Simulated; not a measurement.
# Te2I2Bi2SnB2O6Mg, a composed functional: a self-consistent calculation at fixed positions

Program: an electronic-structure code (development build), plane waves with its own PAW datasets. The cell is a stack of two films. It was generated, and needn't be a real material.

## Input

Lengths are in Å, energies in eV and positions fractional. Keys for the starting density, mixing and convergence are left out.

```yaml
crystal:
  lattice:
    - [6.089659, 0.020732, -0.048942]
    - [0.015007, 4.393234, -0.006482]
    - [-0.092622, -0.016944, 11.600512]
  atoms:
    - { symbol: Te, position: [0.015071, 0.64955, 0.055342] }
    - { symbol: Te, position: [0.013032, 0.157605, 0.384307] }
    - { symbol: I, position: [0.293834, 0.147546, 0.166549] }
    - { symbol: I, position: [0.318184, 0.664181, 0.504987] }
    - { symbol: Bi, position: [0.600114, 0.634011, 0.276655] }
    - { symbol: Bi, position: [0.594307, 0.147366, 0.609734] }
    - { symbol: Sn, position: [0.20495, 0.921366, 0.858325] }
    - { symbol: B, position: [0.342119, 0.410279, 0.702901] }
    - { symbol: B, position: [0.739245, 0.92104, 0.730214] }
    - { symbol: O, position: [0.531179, 0.079165, 0.925556] }
    - { symbol: O, position: [0.377836, 0.554194, 0.799448] }
    - { symbol: O, position: [0.277178, 0.128973, 0.719455] }
    - { symbol: O, position: [0.891913, 0.771147, 0.793905] }
    - { symbol: O, position: [0.055167, 0.303487, 0.920347] }
    - { symbol: O, position: [0.798376, 0.211215, 0.720489] }
    - { symbol: Mg, position: [0.720221, 0.417544, 0.858693] }
kpoints:
  mp_grid: { grid: [3, 4, 2], shift: [0.5, 0.0, 0.0] }
magnetization:
  spin_polarized: false
scf:
  occupations: { method: fermi_dirac }
  lower_state_search: "off"
hamiltonian:
  pseudopotentials: { kind: paw }
  xc: { exchange: r2scan, correlation: pbe }
basis:
  ecutwfc: 500
```

## Result

- Free energy: -65542.7823 eV per cell, -4096.4239 eV per atom (its zero depends on the PAW datasets)
- Energy extrapolated to zero smearing: -65542.7012 eV per cell
- Valence electrons: 162
- k-points at the start of the run: 14
- Spin: not polarised

Electrons near each atom are the smooth valence density's integral over a sphere (radii in Å: Te 1.40, I 1.40, Bi 1.40, Sn 1.40, B 1.15, O 0.95, Mg 1.40). The spheres may overlap, only waves up to 11 Å⁻¹ are summed, and the values aren't ionic charges.

| Atom | Electrons |
|---|---|
| Te 1 | 14.03 |
| Te 2 | 13.96 |
| I 3 | 15.06 |
| I 4 | 15.16 |
| Bi 5 | 12.58 |
| Bi 6 | 13.76 |
| Sn 7 | 12.57 |
| B 8 | 5.14 |
| B 9 | 5.15 |
| O 10 | 5.58 |
| O 11 | 6.00 |
| O 12 | 6.07 |
| O 13 | 5.97 |
| O 14 | 5.70 |
| O 15 | 6.22 |
| Mg 16 | 9.56 |

Long-wave Fourier components of the smooth valence density, as its integral over the cell times exp(-iG·r), in electrons:

| h k l | d, Å | Re | Im |
|---|---|---|---|
| 0 0 1 | 11.599 | 6.51 | 17.7 |
| 1 0 0 | 6.089 | -2.16 | -19.0 |
| 0 0 2 | 5.800 | -11.5 | 13.0 |
| 1 0 -1 | 5.427 | 23.9 | 3.30 |
| 1 0 1 | 5.356 | 8.75 | -8.67 |
| 0 1 0 | 4.393 | 5.84 | -9.01 |
| 1 0 -2 | 4.234 | 17.4 | -26.4 |
| 1 0 2 | 4.166 | 6.98 | 3.67 |
| 0 1 -1 | 4.112 | -8.18 | -2.53 |
| 0 1 1 | 4.104 | 2.57 | 8.72 |
| 0 0 3 | 3.866 | -17.2 | -0.06 |
| 1 1 0 | 3.574 | 6.90 | -9.72 |
| 1 -1 0 | 3.551 | -2.40 | -11.1 |
| 0 1 -2 | 3.507 | -2.49 | 13.4 |

This state isn't known to be the ground state.
